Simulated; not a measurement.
# H2Ge2Sr2Ga2, r2SCAN: a self-consistent calculation at fixed positions

Program: an electronic-structure code (development build), plane waves with its own PAW datasets. The cell is strained, with displaced atoms. It was generated, and needn't be a real material.

## Input

Lengths are in Å, energies in eV and positions fractional. Keys for the starting density, mixing and convergence are left out.

```yaml
crystal:
  lattice:
    - [6.451893, 3.730703, -0.03329]
    - [-2.120231, 3.678048, -0.014742]
    - [-0.010955, -0.026434, 5.159274]
  atoms:
    - { symbol: H, position: [0.313806, 0.026628, 0.909718] }
    - { symbol: H, position: [0.825461, 0.484433, 0.880595] }
    - { symbol: Ge, position: [0.142631, 0.450872, 0.441041] }
    - { symbol: Ge, position: [0.655749, 0.061017, 0.451942] }
    - { symbol: Sr, position: [0.994743, 0.000672, 0.017418] }
    - { symbol: Sr, position: [0.499985, 0.516651, 0.984952] }
    - { symbol: Ga, position: [0.321106, 0.987957, 0.540236] }
    - { symbol: Ga, position: [0.828115, 0.505223, 0.560754] }
kpoints:
  mp_grid: { grid: [3, 4, 4], shift: [0.0, 0.0, 0.0] }
magnetization:
  spin_polarized: false
scf:
  occupations: { method: fermi_dirac, width: 0.0127 }
  lower_state_search: "off"
hamiltonian:
  pseudopotentials: { kind: paw }
  xc: r2scan
basis:
  ecutwfc: 500
```

## Result

- Free energy: -23332.4304 eV per cell, -2916.5538 eV per atom (its zero depends on the PAW datasets)
- Energy extrapolated to zero smearing: -23332.4304 eV per cell
- Valence electrons: 76
- k-points at the start of the run: 26
- Spin: not polarised

Electrons near each atom are the smooth valence density's integral over a sphere (radii in Å: H 0.66, Ge 1.40, Sr 1.40, Ga 1.40). The spheres may overlap, only waves up to 11 Å⁻¹ are summed, and the values aren't ionic charges.

| Atom | Electrons |
|---|---|
| H 1 | 0.66 |
| H 2 | 0.71 |
| Ge 3 | 13.06 |
| Ge 4 | 13.04 |
| Sr 5 | 8.02 |
| Sr 6 | 8.00 |
| Ga 7 | 12.08 |
| Ga 8 | 12.28 |

Long-wave Fourier components of the smooth valence density, as the integral over the cell of the density times exp(-iG·r), in electrons:

| h k l | d, Å | Re | Im |
|---|---|---|---|
| 1 0 0 | 7.453 | 1.40 | 0.64 |
| 0 0 1 | 5.159 | -28.4 | -0.07 |
| 1 0 -1 | 4.260 | 0.80 | 1.13 |
| 0 1 0 | 4.245 | -0.27 | -6.23 |
| 1 0 1 | 4.224 | -2.34 | -1.29 |
| 2 0 0 | 3.726 | -8.11 | -2.92 |
| 1 1 0 | 3.691 | -9.46 | -3.28 |
| 1 -1 0 | 3.687 | -11.7 | -2.15 |
| 0 1 -1 | 3.289 | 2.31 | 7.49 |
| 0 1 1 | 3.267 | -2.70 | 4.23 |
| 2 0 -1 | 3.034 | 35.8 | 6.85 |
| 1 1 -1 | 3.017 | 14.8 | -0.56 |
| 2 0 1 | 3.008 | 12.7 | 2.68 |
| 1 -1 1 | 3.002 | 38.5 | 1.75 |

This state isn't known to be the ground state.
